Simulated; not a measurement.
# MnO2H2, a composed functional: a self-consistent calculation at fixed positions

Program: an electronic-structure code (development build), plane waves with its own PAW datasets. The cell is strained, with displaced atoms. It was generated, and needn't be a real material.

## Input

Lengths are in Å, energies in eV and positions fractional. Keys for the starting density, mixing and convergence are left out.

```yaml
crystal:
  lattice:
    - [1.488901, 2.788676, -0.011789]
    - [-1.594827, 2.849832, -0.077942]
    - [0.091189, -0.071412, 4.462814]
  atoms:
    - { symbol: Mn, position: [0.960785, 0.026097, 0.008596], spin: 4.5 }
    - { symbol: O, position: [0.337524, 0.343264, 0.234543], spin: 0.0 }
    - { symbol: O, position: [0.675399, 0.644439, 0.76101], spin: 0.0 }
    - { symbol: H, position: [0.334008, 0.3319, 0.431944], spin: 0.0 }
    - { symbol: H, position: [0.636469, 0.68193, 0.530742], spin: 0.0 }
kpoints:
  mp_grid: { grid: [4, 4, 2], shift: [0, 0, 0] }
magnetization:
  spin_polarized: true
scf:
  occupations: { method: fermi_dirac }
hamiltonian:
  pseudopotentials: { kind: paw }
  xc: { preset: r2scan0, exx: 0.051 }
basis:
  ecutwfc: 500
```

## Result

The hybrid ran on the mesh above. Its free energy and density were then corrected to a 7×7×4 mesh, by adding the change that an r2SCAN run showed between the two meshes.

- Free energy: -5073.7812 eV per cell, -1014.7562 eV per atom (its zero depends on the PAW datasets)
- Valence electrons: 29
- k-points at the start of the run: 20
- Spin: collinear
- Total spin moment of the cell: about 5.0 μB

Electrons near each atom are the smooth valence density's integral over a sphere (radii in Å: Mn 1.40, O 0.95, H 0.66). The spheres may overlap, only waves up to 11 Å⁻¹ are summed, and the values aren't ionic charges. The spin moments are the program's own, from other spheres that don't overlap.

| Atom | Electrons | Spin moment, μB |
|---|---|---|
| Mn 1 | 14.52 | 3.97 |
| O 2 | 6.05 | 0.04 |
| O 3 | 5.87 | 0.06 |
| H 4 | 1.31 | 0.00 |
| H 5 | 0.89 | 0.01 |

Long-wave Fourier components of the smooth valence density, as its integral over the cell times exp(-iG·r), in electrons:

| h k l | d, Å | Re | Im |
|---|---|---|---|
| 0 0 1 | 4.458 | 11.9 | -0.79 |
| 1 1 0 | 2.817 | 5.83 | 0.84 |
| 0 1 0 | 2.746 | 4.29 | -1.82 |
| 1 0 0 | 2.661 | 4.77 | 2.43 |
| 1 1 -1 | 2.415 | 1.83 | 1.31 |
| 0 1 -1 | 2.394 | 15.3 | -0.94 |
| 1 1 1 | 2.349 | 15.9 | 0.42 |
| 1 0 1 | 2.306 | 2.09 | 1.91 |
| 0 1 1 | 2.286 | 2.36 | -2.15 |
| 1 0 -1 | 2.264 | 14.7 | 2.18 |
| 0 0 2 | 2.229 | 1.90 | -0.98 |
| 0 1 -2 | 1.776 | 9.89 | -0.15 |
| 1 1 -2 | 1.775 | 8.12 | 1.19 |
| 1 0 2 | 1.727 | 8.15 | 0.90 |

This state isn't known to be the ground state.
